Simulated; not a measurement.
# LiIrF6, PBE0: a self-consistent calculation at fixed positions

Program: an electronic-structure code (development build), plane waves with its own PAW datasets. The cell is a known structure type with other elements put in, at an estimated volume. It was generated, and needn't be a real material.

## Input

Lengths are in Å, energies in eV and positions fractional. Keys for the starting density, mixing and convergence are left out.

```yaml
crystal:
  lattice:
    - [2.511778, 4.350524, 0.0]
    - [-2.511778, 4.350524, 0.0]
    - [0.0, -2.900349, 4.522639]
  atoms:
    - { symbol: Li, position: [0.5, 0.5, 0.5] }
    - { symbol: Ir, position: [0.0, 0.0, 0.0] }
    - { symbol: F, position: [0.2352, 0.8902, 0.7615] }
    - { symbol: F, position: [0.6361, 0.2352, 0.7615] }
    - { symbol: F, position: [0.8902, 0.6361, 0.7615] }
    - { symbol: F, position: [0.7648, 0.1098, 0.2385] }
    - { symbol: F, position: [0.3639, 0.7648, 0.2385] }
    - { symbol: F, position: [0.1098, 0.3639, 0.2385] }
kpoints:
  mp_grid: { grid: [3, 3, 2], shift: [0, 0, 0] }
magnetization:
  spin_polarized: false
scf:
  occupations: { method: fermi_dirac }
hamiltonian:
  pseudopotentials: { kind: paw }
  xc: pbe0
basis:
  ecutwfc: 420
```

## Result

The hybrid ran on the mesh above. Its free energy and density were then corrected to a 4×4×4 mesh, by adding the change that a PBE run showed between the two meshes.

- Free energy: -16985.9589 eV per cell, -2123.2449 eV per atom (its zero depends on the PAW datasets)
- Valence electrons: 62
- k-points at the start of the run: 10
- Spin: not polarised

Electrons near each atom are the smooth valence density's integral over a sphere (radii in Å: Li 1.40, Ir 1.40, F 0.96). The spheres may overlap, only waves up to 11 Å⁻¹ are summed, and the values aren't ionic charges.

| Atom | Electrons |
|---|---|
| Li 1 | 3.24 |
| Ir 2 | 17.18 |
| F 3 | 6.78 |
| F 4 | 6.78 |
| F 5 | 6.78 |
| F 6 | 6.78 |
| F 7 | 6.78 |
| F 8 | 6.78 |

Long-wave Fourier components of the smooth valence density, as its integral over the cell times exp(-iG·r), in electrons:

| h k l | d, Å | Re | Im |
|---|---|---|---|
| 0 0 1 | 4.523 | 13.3 | 0.00 |
| 0 1 0 | 4.143 | 12.5 | 0.00 |
| 1 0 0 | 4.143 | 12.5 | 0.00 |
| 1 1 -1 | 4.143 | 12.5 | 0.00 |
| 1 0 -1 | 3.662 | 18.0 | 0.00 |
| 0 1 -1 | 3.662 | 18.0 | 0.00 |
| 1 1 0 | 3.662 | 18.0 | 0.00 |
| 0 1 1 | 2.675 | 6.48 | 0.00 |
| 1 0 1 | 2.675 | 6.48 | 0.00 |
| 1 1 -2 | 2.675 | 6.47 | 0.00 |
| 1 2 -1 | 2.512 | -4.13 | 0.00 |
| 1 -1 0 | 2.512 | -4.13 | 0.00 |
| 2 1 -1 | 2.512 | -4.13 | 0.00 |
| 0 1 -2 | 2.302 | 4.27 | 0.00 |

This state isn't known to be the ground state.
